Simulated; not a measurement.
# Rb2Ru, r2SCAN: a self-consistent calculation at fixed positions

Program: an electronic-structure code (development build), plane waves with its own PAW datasets. The cell is a known structure type with other elements put in, at an estimated volume. It was generated, and needn't be a real material.

## Input

Lengths are in Å, energies in eV and positions fractional. Keys for the starting density, mixing and convergence are left out.

```yaml
crystal:
  lattice:
    - [0.0, 3.980807, 3.980807]
    - [3.980807, 0.0, 3.980807]
    - [3.980807, 3.980807, 0.0]
  atoms:
    - { symbol: Rb, position: [0.25, 0.25, 0.25] }
    - { symbol: Rb, position: [0.75, 0.75, 0.75] }
    - { symbol: Ru, position: [0.0, 0.0, 0.0] }
kpoints:
  mp_grid: { grid: [4, 4, 4], shift: [0.0, 0.0, 0.0] }
magnetization:
  spin_polarized: false
scf:
  occupations: { method: gaussian, width: 0.0324 }
  lower_state_search: "off"
hamiltonian:
  pseudopotentials: { kind: paw }
  xc: r2scan
basis:
  ecutwfc: 500
```

## Result

- Free energy: -12441.3635 eV per cell, -4147.1212 eV per atom (its zero depends on the PAW datasets)
- Energy extrapolated to zero smearing: -12441.3497 eV per cell
- Valence electrons: 34
- k-points at the start of the run: 8
- Spin: not polarised

Electrons near each atom are the smooth valence density's integral over a sphere (radii in Å: Rb 1.40, Ru 1.40). The spheres may overlap, only waves up to 11 Å⁻¹ are summed, and the values aren't ionic charges.

| Atom | Electrons |
|---|---|
| Rb 1 | 7.48 |
| Rb 2 | 7.48 |
| Ru 3 | 14.82 |

Long-wave Fourier components of the smooth valence density, as its integral over the cell times exp(-iG·r), in electrons:

| h k l | d, Å | Re | Im |
|---|---|---|---|
| 0 0 1 | 4.597 | 12.9 | 0.00 |
| 0 1 0 | 4.597 | 12.9 | 0.00 |
| 1 0 0 | 4.597 | 12.9 | 0.00 |
| 1 1 1 | 4.597 | 12.9 | 0.00 |
| 0 1 1 | 3.981 | 0.90 | 0.00 |
| 1 0 1 | 3.981 | 0.90 | 0.00 |
| 1 1 0 | 3.981 | 0.90 | 0.00 |
| 0 1 -1 | 2.815 | 16.7 | 0.00 |
| 1 0 -1 | 2.815 | 16.7 | 0.00 |
| 1 1 2 | 2.815 | 16.7 | 0.00 |
| 1 2 1 | 2.815 | 16.7 | 0.00 |
| 1 -1 0 | 2.815 | 16.7 | 0.00 |
| 2 1 1 | 2.815 | 16.7 | 0.00 |
| 1 2 2 | 2.401 | 7.60 | 0.00 |

A later search on this cell and these settings reached a state 18 meV per atom lower, so the state above isn't the ground state.
